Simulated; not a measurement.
# MoO6Ca2Zn, a composed functional: a self-consistent calculation at fixed positions

Program: an electronic-structure code (development build), plane waves with its own PAW datasets. The cell is a known structure type with other elements put in, at an estimated volume. It was generated, and needn't be a real material.

## Input

Lengths are in Å, energies in eV and positions fractional. Keys for the starting density, mixing and convergence are left out.

```yaml
crystal:
  lattice:
    - [0.0, 5.380686, 0.0]
    - [5.380686, 0.0, 0.0]
    - [2.690343, 2.690343, -3.860715]
  atoms:
    - { symbol: Mo, position: [0.5, 0.5, 0.0] }
    - { symbol: O, position: [0.257, 0.257, 0.486] }
    - { symbol: O, position: [0.743, 0.743, 0.514] }
    - { symbol: O, position: [0.2238, 0.2934, 0.0] }
    - { symbol: O, position: [0.2934, 0.7762, 0.0] }
    - { symbol: O, position: [0.7762, 0.7066, 0.0] }
    - { symbol: O, position: [0.7066, 0.2238, 0.0] }
    - { symbol: Ca, position: [0.75, 0.25, 0.5] }
    - { symbol: Ca, position: [0.25, 0.75, 0.5] }
    - { symbol: Zn, position: [0.0, 0.0, 0.0] }
kpoints:
  mp_grid: { grid: [4, 4, 5], shift: [0.0, 0.0, 0.5] }
magnetization:
  spin_polarized: false
scf:
  occupations: { method: fermi_dirac }
  lower_state_search: "off"
hamiltonian:
  pseudopotentials: { kind: paw }
  xc: { exchange: r2scan, correlation: pbe }
basis:
  ecutwfc: 500
```

## Result

- Free energy: -15356.8592 eV per cell, -1535.6859 eV per atom (its zero depends on the PAW datasets)
- Energy extrapolated to zero smearing: -15356.8592 eV per cell
- Valence electrons: 82
- k-points at the start of the run: 42
- Spin: not polarised

Electrons near each atom are the smooth valence density's integral over a sphere (radii in Å: Mo 1.40, O 0.95, Ca 1.40, Zn 1.40). The spheres may overlap, only waves up to 11 Å⁻¹ are summed, and the values aren't ionic charges.

| Atom | Electrons |
|---|---|
| Mo 1 | 14.40 |
| O 2 | 5.83 |
| O 3 | 5.83 |
| O 4 | 5.86 |
| O 5 | 5.86 |
| O 6 | 5.86 |
| O 7 | 5.86 |
| Ca 8 | 8.36 |
| Ca 9 | 8.36 |
| Zn 10 | 12.24 |

Long-wave Fourier components of the smooth valence density, as its integral over the cell times exp(-iG·r), in electrons:

| h k l | d, Å | Re | Im |
|---|---|---|---|
| 0 1 0 | 4.415 | -1.73 | 0.00 |
| 0 1 1 | 4.415 | -1.73 | 0.00 |
| 1 0 0 | 4.415 | -1.73 | 0.00 |
| 1 0 1 | 4.415 | -1.73 | 0.00 |
| 0 0 1 | 3.861 | 15.6 | 0.00 |
| 1 1 1 | 3.805 | 14.6 | 0.00 |
| 1 -1 0 | 3.805 | 14.6 | 0.00 |
| 1 1 0 | 2.710 | 15.6 | 0.00 |
| 1 1 2 | 2.710 | 15.6 | 0.00 |
| 1 -1 1 | 2.710 | 15.6 | 0.00 |
| 1 -1 -1 | 2.710 | 15.6 | 0.00 |
| 0 2 1 | 2.690 | 18.0 | 0.00 |
| 2 0 1 | 2.690 | 18.0 | 0.00 |
| 0 1 2 | 2.322 | 2.00 | 0.00 |

This state isn't known to be the ground state.
